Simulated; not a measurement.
# ClLuO4Hf2, r2SCAN0: a self-consistent calculation at fixed positions

Program: an electronic-structure code (development build), plane waves with its own PAW datasets. The cell is a known structure type with other elements put in, then strained and with its atoms displaced. It was generated, and needn't be a real material.

## Input

Lengths are in Å, energies in eV and positions fractional. Keys for the starting density, mixing and convergence are left out.

```yaml
crystal:
  lattice:
    - [3.67948, -0.034771, -0.024976]
    - [-0.034771, 3.580776, 0.055298]
    - [-0.057855, 0.128092, 8.044138]
  atoms:
    - { symbol: Cl, position: [0.037827, 0.999464, 0.50758] }
    - { symbol: Lu, position: [0.004495, 0.991292, 0.989998] }
    - { symbol: O, position: [0.499978, 0.981585, 0.852386] }
    - { symbol: O, position: [0.998676, 0.471546, 0.829765] }
    - { symbol: O, position: [0.517398, 0.036076, 0.138318] }
    - { symbol: O, position: [0.969687, 0.47904, 0.143035] }
    - { symbol: Hf, position: [0.498925, 0.506469, 0.712213] }
    - { symbol: Hf, position: [0.497968, 0.490135, 0.277611] }
kpoints:
  mp_grid: { grid: [3, 3, 1], shift: [0, 0, 0] }
magnetization:
  spin_polarized: false
scf:
  occupations: { method: fermi_dirac }
hamiltonian:
  pseudopotentials: { kind: paw }
  xc: r2scan0
total_charge: -1
basis:
  ecutwfc: 500
```

## Result

The hybrid ran on the mesh above. Its free energy and density were then corrected to a 5×5×3 mesh, by adding the change that an r2SCAN run showed between the two meshes.

- Free energy: -49547.1273 eV per cell, -6193.3909 eV per atom (its zero depends on the PAW datasets)
- Valence electrons: 109
- k-points at the start of the run: 5
- Spin: not polarised

Electrons near each atom are the smooth valence density's integral over a sphere (radii in Å: Cl 1.28, Lu 1.40, O 0.95, Hf 1.40). The spheres may overlap, only waves up to 11 Å⁻¹ are summed, and the values aren't ionic charges.

| Atom | Electrons |
|---|---|
| Cl 1 | 6.32 |
| Lu 2 | 23.55 |
| O 3 | 5.96 |
| O 4 | 5.96 |
| O 5 | 5.94 |
| O 6 | 5.93 |
| Hf 7 | 24.31 |
| Hf 8 | 24.26 |

Long-wave Fourier components of the smooth valence density, as its integral over the cell times exp(-iG·r), in electrons:

| h k l | d, Å | Re | Im |
|---|---|---|---|
| 0 0 1 | 8.041 | 20.7 | 2.21 |
| 0 0 2 | 4.020 | -18.6 | -1.17 |
| 1 0 0 | 3.679 | -15.9 | -0.37 |
| 0 1 0 | 3.579 | -15.5 | -1.45 |
| 1 0 -1 | 3.362 | 20.4 | -0.55 |
| 1 0 1 | 3.328 | 22.4 | 3.29 |
| 0 1 1 | 3.308 | 19.6 | 1.21 |
| 0 1 -1 | 3.232 | 25.2 | -1.52 |
| 1 0 -2 | 2.732 | 46.2 | -4.35 |
| 0 1 2 | 2.716 | 49.1 | 6.02 |
| 1 0 2 | 2.696 | 48.1 | 2.14 |
| 0 0 3 | 2.680 | 15.1 | 2.37 |
| 0 1 -2 | 2.633 | 49.5 | -2.34 |
| 1 -1 0 | 2.590 | 33.5 | -1.56 |

This state isn't known to be the ground state.
